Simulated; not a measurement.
# Nb2S4, PBEsol +U with spin-orbit coupling: a self-consistent calculation at fixed positions

Program: an electronic-structure code (development build), plane waves with its own PAW datasets. The cell matches entry 1540868 of the Crystallography Open Database, at 0.976 times its volume per atom.

## Input

Lengths are in Å, energies in eV and positions fractional. Keys for the starting density, mixing and convergence are left out.

```yaml
crystal:
  lattice:
    - [3.284794, 0.0, 0.0]
    - [0.0, 5.614498, 0.0]
    - [1.166449, 0.0, -22.036376]
  atoms:
    - { symbol: Nb, position: [0.0, 0.9284, 0.0], spin: 1, spin_axis: [0.05286, 0.0, -0.9986] }
    - { symbol: Nb, position: [0.5, 0.4284, 0.0], spin: 1, spin_axis: [0.05286, 0.0, -0.9986] }
    - { symbol: S, position: [0.0256, 0.2639, 0.92891] }
    - { symbol: S, position: [0.5256, 0.7639, 0.92891] }
    - { symbol: S, position: [0.4744, 0.7639, 0.07109] }
    - { symbol: S, position: [0.9744, 0.2639, 0.07109] }
kpoints:
  mp_grid: { grid: [6, 3, 1], shift: [0.0, 0.0, 0.0] }
magnetization:
  noncollinear: true
  spin_orbit: true
scf:
  occupations: { method: fermi_dirac }
hamiltonian:
  pseudopotentials: { kind: paw_fr }
  xc: pbesol
  hubbard:
    projectors: all-electron-ortho-atomic
    sites: [{ species: Nb, l: d, u: 3.46, j: 0.61 }]
basis:
  ecutwfc: 420
```

## Result

- Free energy: -12532.3894 eV per cell, -2088.7316 eV per atom (its zero depends on the PAW datasets)
- Energy extrapolated to zero smearing: -12532.3773 eV per cell
- Valence electrons: 50
- k-points at the start of the run: 12
- Spin: spinor wavefunctions
- Total spin moment of the cell: about (1.9, 0.0, 0.0) μB

Electrons near each atom are the smooth valence density's integral over a sphere (radii in Å: Nb 1.40, S 1.32). The spheres may overlap, only waves up to 11 Å⁻¹ are summed, and the values aren't ionic charges. The spin moments are the program's own, under a smooth weight round each atom that overlaps its neighbours', so an atom can show some of a neighbour's spin and they needn't add up to the total.

| Atom | Electrons | Spin moment (x, y, z), μB |
|---|---|---|
| Nb 1 | 11.58 | 0.57, 0.00, -0.01 |
| Nb 2 | 11.58 | 0.57, 0.00, -0.01 |
| S 3 | 5.46 | 0.03, 0.00, 0.00 |
| S 4 | 5.46 | 0.03, 0.00, 0.00 |
| S 5 | 5.46 | 0.03, 0.00, 0.00 |
| S 6 | 5.46 | 0.03, 0.00, 0.00 |

Eigenvalues of the Hubbard occupation matrices (spin and orbital together):

- Nb 1 4d: 0.17 0.28 0.28 0.42 0.42 0.43 0.44 0.52 0.53 0.60
- Nb 2 4d: 0.17 0.28 0.28 0.42 0.42 0.43 0.44 0.52 0.53 0.60

Long-wave Fourier components of the smooth valence density, as the integral over the cell of the density times exp(-iG·r), in electrons:

| h k l | d, Å | Re | Im |
|---|---|---|---|
| 0 0 1 | 22.036 | 46.9 | 0.00 |
| 0 0 2 | 11.018 | 38.6 | 0.00 |
| 0 0 3 | 7.346 | 27.5 | 0.00 |
| 0 0 4 | 5.509 | 16.7 | 0.00 |
| 0 0 5 | 4.407 | 8.56 | 0.00 |
| 0 0 6 | 3.673 | 4.05 | 0.00 |
| 0 0 7 | 3.148 | 2.89 | 0.00 |
| 1 1 0 | 2.832 | 10.6 | -3.87 |
| 1 -1 0 | 2.832 | 10.6 | 3.87 |
| 1 1 1 | 2.825 | 10.6 | -3.59 |
| 1 -1 1 | 2.825 | 10.6 | 3.59 |
| 0 2 0 | 2.807 | -1.43 | 11.5 |
| 1 1 -1 | 2.793 | 10.6 | -2.21 |
| 1 -1 -1 | 2.793 | 10.6 | 2.21 |

This state isn't known to be the ground state.
